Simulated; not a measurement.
# Bi2O4ClGdBr, PBE: a self-consistent calculation at fixed positions

Program: an electronic-structure code (development build), plane waves with its own PAW datasets. The cell is a crystal's, with a point defect. It was generated, and needn't be a real material.

## Input

Lengths are in Å, energies in eV and positions fractional. Keys for the starting density, mixing and convergence are left out.

```yaml
crystal:
  lattice:
    - [4.276993, 0.014735, 0.006882]
    - [0.014735, 4.111261, 0.015268]
    - [0.015841, 0.035147, 9.655097]
  atoms:
    - { symbol: Bi, position: [0.510919, 0.490078, 0.734596] }
    - { symbol: Bi, position: [0.505892, 0.501333, 0.272836] }
    - { symbol: O, position: [0.503965, 0.036486, 0.856907] }
    - { symbol: O, position: [0.035524, 0.517238, 0.836172] }
    - { symbol: O, position: [0.548205, 0.986572, 0.144625] }
    - { symbol: O, position: [0.99757, 0.524898, 0.17408] }
    - { symbol: Cl, position: [0.982611, 0.004484, 0.502445] }
    - { symbol: Gd, position: [0.047125, 0.992143, 0.988027] }
    - { symbol: Br, position: [0.503932, 0.901262, 0.486255] }
kpoints:
  mp_grid: { grid: [4, 5, 2], shift: [0.0, 0.5, 0.5] }
magnetization:
  spin_polarized: false
scf:
  occupations: { method: fermi_dirac }
  lower_state_search: "off"
hamiltonian:
  pseudopotentials: { kind: paw }
  xc: pbe
basis:
  ecutwfc: 420
```

## Result

- Free energy: -40250.4112 eV per cell, -4472.2679 eV per atom (its zero depends on the PAW datasets)
- Energy extrapolated to zero smearing: -40249.9940 eV per cell
- Valence electrons: 86
- k-points at the start of the run: 20
- Spin: not polarised

Electrons near each atom are the smooth valence density's integral over a sphere (radii in Å: Bi 1.40, O 0.95, Cl 1.28, Gd 1.40, Br 1.40). The spheres may overlap, only waves up to 11 Å⁻¹ are summed, and the values aren't ionic charges.

| Atom | Electrons |
|---|---|
| Bi 1 | 12.68 |
| Bi 2 | 12.68 |
| O 3 | 5.60 |
| O 4 | 5.59 |
| O 5 | 5.54 |
| O 6 | 5.54 |
| Cl 7 | 6.48 |
| Gd 8 | 15.67 |
| Br 9 | 6.59 |

Long-wave Fourier components of the smooth valence density, as its integral over the cell times exp(-iG·r), in electrons:

| h k l | d, Å | Re | Im |
|---|---|---|---|
| 0 0 1 | 9.655 | 13.7 | 0.61 |
| 0 0 2 | 4.827 | -6.15 | 4.13 |
| 1 0 0 | 4.277 | -7.51 | -1.50 |
| 0 1 0 | 4.111 | 0.95 | 3.05 |
| 1 0 1 | 3.915 | 14.9 | -3.08 |
| 1 0 -1 | 3.906 | 10.6 | -4.78 |
| 0 1 1 | 3.792 | 10.7 | -0.59 |
| 0 1 -1 | 3.772 | 6.20 | -1.94 |
| 0 0 3 | 3.218 | -7.92 | 2.52 |
| 1 0 2 | 3.206 | 27.3 | -3.34 |
| 1 0 -2 | 3.196 | 21.7 | -3.66 |
| 0 1 2 | 3.141 | 36.5 | 2.85 |
| 0 1 -2 | 3.119 | 34.1 | 1.29 |
| 1 1 0 | 2.974 | 9.34 | -0.02 |

This state isn't known to be the ground state.
